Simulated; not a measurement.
# Pr2F6, PBE +U: a self-consistent calculation at fixed positions

Program: an electronic-structure code (development build), plane waves with its own PAW datasets. The cell is a known structure type with other elements put in, at an estimated volume. It was generated, and needn't be a real material. It carries a charge of -1 e.

## Input

Lengths are in Å, energies in eV and positions fractional. Keys for the starting density, mixing and convergence are left out.

```yaml
crystal:
  lattice:
    - [4.30060655, 0.0, 4.30060655]
    - [0.0, 4.30060655, 0.0]
    - [4.30060655, 0.0, -4.30060655]
  atoms:
    - { symbol: Pr, position: [0.0, 0.0, 0.0] }
    - { symbol: Pr, position: [0.5, 0.0, 0.5] }
    - { symbol: F, position: [0.25, 0.0, 0.25] }
    - { symbol: F, position: [0.75, 0.0, 0.75] }
    - { symbol: F, position: [0.0, 0.5, 0.0] }
    - { symbol: F, position: [0.5, 0.5, 0.5] }
    - { symbol: F, position: [0.25, 0.0, 0.75] }
    - { symbol: F, position: [0.75, 0.0, 0.25] }
kpoints:
  mp_grid: { grid: [3, 4, 3], shift: [0.5, 0.0, 0.5] }
magnetization:
  spin_polarized: true
scf:
  occupations: { method: fermi_dirac, width: 0.08 }
hamiltonian:
  pseudopotentials: { kind: paw }
  xc: pbe
  hubbard:
    projectors: all-electron-ortho-atomic
    sites: [{ species: Pr, l: f, u_eff: 3.38 }]
    double_counting: amf
total_charge: -1
basis:
  ecutwfc: 420
```

## Result

- Free energy: -18728.9583 eV per cell, -2341.1198 eV per atom (its zero depends on the PAW datasets)
- Energy extrapolated to zero smearing: -18728.9029 eV per cell
- Valence electrons: 69
- k-points at the start of the run: 19 (the crystal's symmetry wasn't imposed)
- Spin: collinear
- Total spin moment of the cell: about 0.7 μB

Electrons near each atom are the smooth valence density's integral over a sphere (radii in Å: Pr 1.40, F 0.96). The spheres may overlap, only waves up to 11 Å⁻¹ are summed, and the values aren't ionic charges. The spin moments are the program's own, from other spheres that don't overlap.

| Atom | Electrons | Spin moment, μB |
|---|---|---|
| Pr 1 | 11.02 | 0.29 |
| Pr 2 | 11.02 | 0.29 |
| F 3 | 6.81 | 0.00 |
| F 4 | 6.81 | 0.00 |
| F 5 | 6.81 | 0.00 |
| F 6 | 6.81 | 0.00 |
| F 7 | 6.81 | 0.00 |
| F 8 | 6.81 | 0.00 |

Long-wave Fourier components of the smooth valence density, as the integral over the cell of the density times exp(-iG·r), in electrons:

| h k l | d, Å | Re | Im |
|---|---|---|---|
| 0 1 0 | 4.301 | 29.3 | 0.00 |
| 1 0 1 | 4.301 | 29.4 | 0.00 |
| 1 0 -1 | 4.301 | 29.4 | 0.00 |
| 0 0 2 | 3.041 | 0.72 | 0.00 |
| 1 1 1 | 3.041 | 0.69 | 0.00 |
| 1 1 -1 | 3.041 | 0.69 | 0.00 |
| 1 -1 1 | 3.041 | 0.69 | 0.00 |
| 1 -1 -1 | 3.041 | 0.69 | 0.00 |
| 2 0 0 | 3.041 | 0.72 | 0.00 |
| 0 1 2 | 2.483 | -20.7 | 0.00 |
| 0 1 -2 | 2.483 | -20.7 | 0.00 |
| 2 1 0 | 2.483 | -20.8 | 0.00 |
| 2 -1 0 | 2.483 | -20.8 | 0.00 |
| 0 2 0 | 2.150 | 32.4 | 0.00 |

This state isn't known to be the ground state. An open f shell has many self-consistent states, and a run often ends in a higher one.
